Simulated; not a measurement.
# Ni5Dy, r2SCAN +U: a self-consistent calculation at fixed positions

Program: an electronic-structure code (development build), plane waves with its own PAW datasets. The cell is strained, with displaced atoms. It was generated, and needn't be a real material.

## Input

Lengths are in Å, energies in eV and positions fractional. Keys for the starting density, mixing and convergence are left out.

```yaml
crystal:
  lattice:
    - [5.119479, 0.030835, -0.112367]
    - [-2.533036, 4.057328, 0.085457]
    - [-0.091597, 0.027554, 3.890041]
  atoms:
    - { symbol: Ni, position: [0.500466, 0.00842, 0.493651], spin: 2.0 }
    - { symbol: Ni, position: [0.504173, 0.501005, 0.489285], spin: 2.0 }
    - { symbol: Ni, position: [0.993308, 0.502374, 0.504923], spin: 2.0 }
    - { symbol: Dy, position: [0.004691, 0.003473, 0.999758], spin: 5.0 }
    - { symbol: Ni, position: [0.336411, 0.673867, 0.001939], spin: 2.0 }
    - { symbol: Ni, position: [0.676847, 0.335311, 0.997238], spin: 2.0 }
kpoints:
  mp_grid: { grid: [4, 5, 5], shift: [0.0, 0.5, 0.0] }
magnetization:
  spin_polarized: true
scf:
  occupations: { method: fermi_dirac }
hamiltonian:
  pseudopotentials: { kind: paw }
  xc: r2scan
  hubbard:
    projectors: all-electron-ortho-atomic
    sites:
      - { species: Dy, l: f, u_eff: 2.59 }
      - { species: Ni, l: d, u_eff: 3.29 }
basis:
  ecutwfc: 500
```

## Result

- Free energy: -39838.5855 eV per cell, -6639.7643 eV per atom (its zero depends on the PAW datasets)
- Energy extrapolated to zero smearing: -39838.5442 eV per cell
- Valence electrons: 110
- k-points at the start of the run: 51
- Spin: collinear
- Total spin moment of the cell: about 7.9 μB

Electrons near each atom are the smooth valence density's integral over a sphere (radii in Å: Ni 1.38, Dy 1.40). The spheres may overlap, only waves up to 11 Å⁻¹ are summed, and the values aren't ionic charges. The spin moments are the program's own, from other spheres that don't overlap.

| Atom | Electrons | Spin moment, μB |
|---|---|---|
| Ni 1 | 17.97 | 0.86 |
| Ni 2 | 17.87 | 0.86 |
| Ni 3 | 18.00 | 0.12 |
| Dy 4 | 17.78 | 4.92 |
| Ni 5 | 17.91 | 0.75 |
| Ni 6 | 17.97 | 0.72 |

Long-wave Fourier components of the smooth valence density, as its integral over the cell times exp(-iG·r), in electrons:

| h k l | d, Å | Re | Im |
|---|---|---|---|
| 1 0 0 | 4.357 | -15.1 | 1.29 |
| 1 -1 0 | 4.306 | -16.9 | -1.89 |
| 0 1 0 | 4.072 | -15.4 | -0.38 |
| 0 0 1 | 3.887 | -0.40 | -1.05 |
| 1 -1 -1 | 2.954 | 11.2 | 2.63 |
| 1 0 -1 | 2.946 | 13.1 | -2.66 |
| 1 0 1 | 2.857 | 12.1 | 1.07 |
| 0 1 1 | 2.833 | 12.7 | 0.45 |
| 1 -1 1 | 2.821 | 11.4 | 0.97 |
| 0 1 -1 | 2.791 | 11.9 | 0.60 |
| 2 -1 0 | 2.558 | 23.3 | -1.85 |
| 1 1 0 | 2.411 | 22.2 | -2.27 |
| 1 -2 0 | 2.385 | 22.2 | 0.33 |
| 2 -1 -1 | 2.183 | 43.0 | -1.54 |

A later search on this cell and these settings reached a lower state, so the state above isn't the ground state. An open f shell has many self-consistent states, and a run often ends in a higher one.
